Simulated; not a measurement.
# YK3B, r2SCAN: a self-consistent calculation at fixed positions

Program: an electronic-structure code (development build), plane waves with its own PAW datasets. The cell is a known structure type with other elements put in, at an estimated volume. It was generated, and needn't be a real material.

## Input

Lengths are in Å, energies in eV and positions fractional. Keys for the starting density, mixing and convergence are left out.

```yaml
crystal:
  lattice:
    - [5.117394, 0.0, 0.0]
    - [0.0, 5.117394, 0.0]
    - [0.0, 0.0, 5.117394]
  atoms:
    - { symbol: "Y", position: [0.0, 0.0, 0.0] }
    - { symbol: K, position: [0.0, 0.5, 0.5] }
    - { symbol: K, position: [0.5, 0.0, 0.5] }
    - { symbol: K, position: [0.5, 0.5, 0.0] }
    - { symbol: B, position: [0.5, 0.5, 0.5] }
kpoints:
  mp_grid: { grid: [4, 4, 4], shift: [0.5, 0.5, 0.5] }
magnetization:
  spin_polarized: false
scf:
  occupations: { method: gaussian, width: 0.0456 }
  lower_state_search: "off"
hamiltonian:
  pseudopotentials: { kind: paw }
  xc: r2scan
basis:
  ecutwfc: 500
```

## Result

- Free energy: -8634.6277 eV per cell, -1726.9255 eV per atom (its zero depends on the PAW datasets)
- Energy extrapolated to zero smearing: -8634.6274 eV per cell
- Valence electrons: 41
- k-points at the start of the run: 4
- Spin: not polarised

Electrons near each atom are the smooth valence density's integral over a sphere (radii in Å: Y 1.40, K 1.40, B 1.15). The spheres may overlap, only waves up to 11 Å⁻¹ are summed, and the values aren't ionic charges.

| Atom | Electrons |
|---|---|
| Y 1 | 8.79 |
| K 2 | 8.04 |
| K 3 | 8.04 |
| K 4 | 8.04 |
| B 5 | 2.40 |

Long-wave Fourier components of the smooth valence density, as its integral over the cell times exp(-iG·r), in electrons:

| h k l | d, Å | Re | Im |
|---|---|---|---|
| 0 0 1 | 5.117 | -1.44 | 0.00 |
| 0 1 0 | 5.117 | -1.44 | 0.00 |
| 1 0 0 | 5.117 | -1.44 | 0.00 |
| 0 1 1 | 3.619 | 2.17 | 0.00 |
| 0 1 -1 | 3.619 | 2.17 | 0.00 |
| 1 0 1 | 3.619 | 2.17 | 0.00 |
| 1 0 -1 | 3.619 | 2.17 | 0.00 |
| 1 1 0 | 3.619 | 2.17 | 0.00 |
| 1 -1 0 | 3.619 | 2.17 | 0.00 |
| 1 1 1 | 2.954 | 18.5 | 0.00 |
| 1 1 -1 | 2.954 | 18.5 | 0.00 |
| 1 -1 1 | 2.954 | 18.5 | 0.00 |
| 1 -1 -1 | 2.954 | 18.5 | 0.00 |
| 0 0 2 | 2.559 | 18.3 | 0.00 |

This state isn't known to be the ground state.
